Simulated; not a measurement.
# Ba2Ge2Ce, ωPBEh: a self-consistent calculation at fixed positions

Program: an electronic-structure code (development build), plane waves with its own PAW datasets. The cell is a known structure type with other elements put in, at an estimated volume. It was generated, and needn't be a real material.

## Input

Lengths are in Å, energies in eV and positions fractional. Keys for the starting density, mixing and convergence are left out.

```yaml
crystal:
  lattice:
    - [4.92837428, 0.0, 0.0]
    - [0.0, 4.92837428, 0.0]
    - [0.0, 0.0, 6.68519436]
  atoms:
    - { symbol: Ba, position: [0.0, 0.5, 0.5] }
    - { symbol: Ba, position: [0.5, 0.0, 0.5] }
    - { symbol: Ge, position: [0.5, 0.5, 0.24] }
    - { symbol: Ge, position: [0.5, 0.5, 0.76] }
    - { symbol: Ce, position: [0.0, 0.0, 0.0], spin: 1.0 }
kpoints:
  mp_grid: { grid: [2, 2, 2], shift: [0, 0, 0] }
magnetization:
  spin_polarized: true
scf:
  occupations: { method: fermi_dirac }
hamiltonian:
  pseudopotentials: { kind: paw }
  xc: wpbeh
basis:
  ecutwfc: 420
```

## Result

The hybrid ran on the mesh above. Its free energy and density were then corrected to a 4×4×3 mesh, by adding the change that a PBE run showed between the two meshes.

- Free energy: -27065.0942 eV per cell, -5413.0188 eV per atom (its zero depends on the PAW datasets)
- Valence electrons: 60
- Spin: collinear
- Total spin moment of the cell: about 1.5 μB

Electrons near each atom are the smooth valence density's integral over a sphere (radii in Å: Ba 1.40, Ge 1.40, Ce 1.40). The spheres may overlap, only waves up to 11 Å⁻¹ are summed, and the values aren't ionic charges. The spin moments are the program's own, from other spheres that don't overlap.

| Atom | Electrons | Spin moment, μB |
|---|---|---|
| Ba 1 | 7.51 | 0.03 |
| Ba 2 | 7.51 | 0.03 |
| Ge 3 | 12.87 | -0.03 |
| Ge 4 | 12.87 | -0.03 |
| Ce 5 | 9.06 | 1.34 |

Long-wave Fourier components of the smooth valence density, as its integral over the cell times exp(-iG·r), in electrons:

| h k l | d, Å | Re | Im |
|---|---|---|---|
| 0 0 1 | 6.685 | -4.39 | 0.00 |
| 0 1 0 | 4.928 | -16.2 | 0.00 |
| 1 0 0 | 4.928 | -16.2 | 0.00 |
| 0 1 1 | 3.967 | 5.18 | 0.00 |
| 0 1 -1 | 3.967 | 5.18 | 0.00 |
| 1 0 1 | 3.967 | 5.18 | 0.00 |
| 1 0 -1 | 3.967 | 5.18 | 0.00 |
| 1 1 0 | 3.485 | 17.9 | 0.00 |
| 1 -1 0 | 3.485 | 17.8 | 0.00 |
| 0 0 2 | 3.343 | -7.34 | 0.00 |
| 1 1 1 | 3.090 | 13.0 | 0.00 |
| 1 1 -1 | 3.090 | 13.0 | 0.00 |
| 1 -1 1 | 3.090 | 13.0 | 0.00 |
| 1 -1 -1 | 3.090 | 13.0 | 0.00 |

This state isn't known to be the ground state. A hybrid can settle in a wrong state on a partly filled d or f shell, so these values are doubtful.
